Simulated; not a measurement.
# NaSc2O4, PBE: a self-consistent calculation at fixed positions

Program: an electronic-structure code (development build), plane waves with its own PAW datasets. The cell is a crystal's, with a point defect. It was generated, and needn't be a real material.

## Input

Lengths are in Å, energies in eV and positions fractional. Keys for the starting density, mixing and convergence are left out.

```yaml
crystal:
  lattice:
    - [4.802044, 2.874995, -0.011901]
    - [-1.560091, 2.804692, 0.001839]
    - [-0.032063, -1.884666, 5.500935]
  atoms:
    - { symbol: Na, position: [0.240581, 0.708402, 0.539013] }
    - { symbol: Sc, position: [0.972743, 0.016797, 0.950168] }
    - { symbol: Sc, position: [0.52007, 0.602287, 0.008906] }
    - { symbol: O, position: [0.160913, 0.306603, 0.760184] }
    - { symbol: O, position: [0.628681, 0.873633, 0.780903] }
    - { symbol: O, position: [0.332557, 0.112887, 0.205129] }
    - { symbol: O, position: [0.855398, 0.599543, 0.231749] }
kpoints:
  mp_grid: { grid: [3, 6, 4], shift: [0.5, 0.5, 0.5] }
magnetization:
  spin_polarized: false
scf:
  occupations: { method: fermi_dirac }
  lower_state_search: "off"
hamiltonian:
  pseudopotentials: { kind: paw }
  xc: pbe
basis:
  ecutwfc: 420
```

## Result

- Free energy: -8034.6813 eV per cell, -1147.8116 eV per atom (its zero depends on the PAW datasets)
- Energy extrapolated to zero smearing: -8034.5847 eV per cell
- Valence electrons: 55
- k-points at the start of the run: 36
- Spin: not polarised

Electrons near each atom are the smooth valence density's integral over a sphere (radii in Å: Na 1.40, Sc 1.40, O 0.95). The spheres may overlap, only waves up to 11 Å⁻¹ are summed, and the values aren't ionic charges.

| Atom | Electrons |
|---|---|
| Na 1 | 8.62 |
| Sc 2 | 9.81 |
| Sc 3 | 9.97 |
| O 4 | 5.63 |
| O 5 | 5.68 |
| O 6 | 5.54 |
| O 7 | 5.51 |

Long-wave Fourier components of the smooth valence density, as its integral over the cell times exp(-iG·r), in electrons:

| h k l | d, Å | Re | Im |
|---|---|---|---|
| 1 0 0 | 5.511 | 0.16 | -6.45 |
| 0 0 1 | 5.500 | 13.1 | 4.31 |
| 1 0 -1 | 4.276 | -3.68 | 7.75 |
| 1 0 1 | 3.597 | 0.19 | 9.86 |
| 0 1 0 | 3.080 | 0.90 | 8.34 |
| 0 1 -1 | 3.079 | 3.99 | -7.01 |
| 1 1 -1 | 2.782 | 3.72 | -8.89 |
| 2 0 0 | 2.756 | -0.57 | -0.70 |
| 0 0 2 | 2.750 | 0.54 | -1.28 |
| 1 -1 0 | 2.709 | 7.63 | 5.05 |
| 1 1 0 | 2.669 | -0.26 | -4.96 |
| 2 0 -1 | 2.652 | 1.14 | 0.72 |
| 1 0 -2 | 2.648 | 4.32 | -6.85 |
| 1 -1 1 | 2.602 | 0.63 | 4.33 |

This state isn't known to be the ground state.
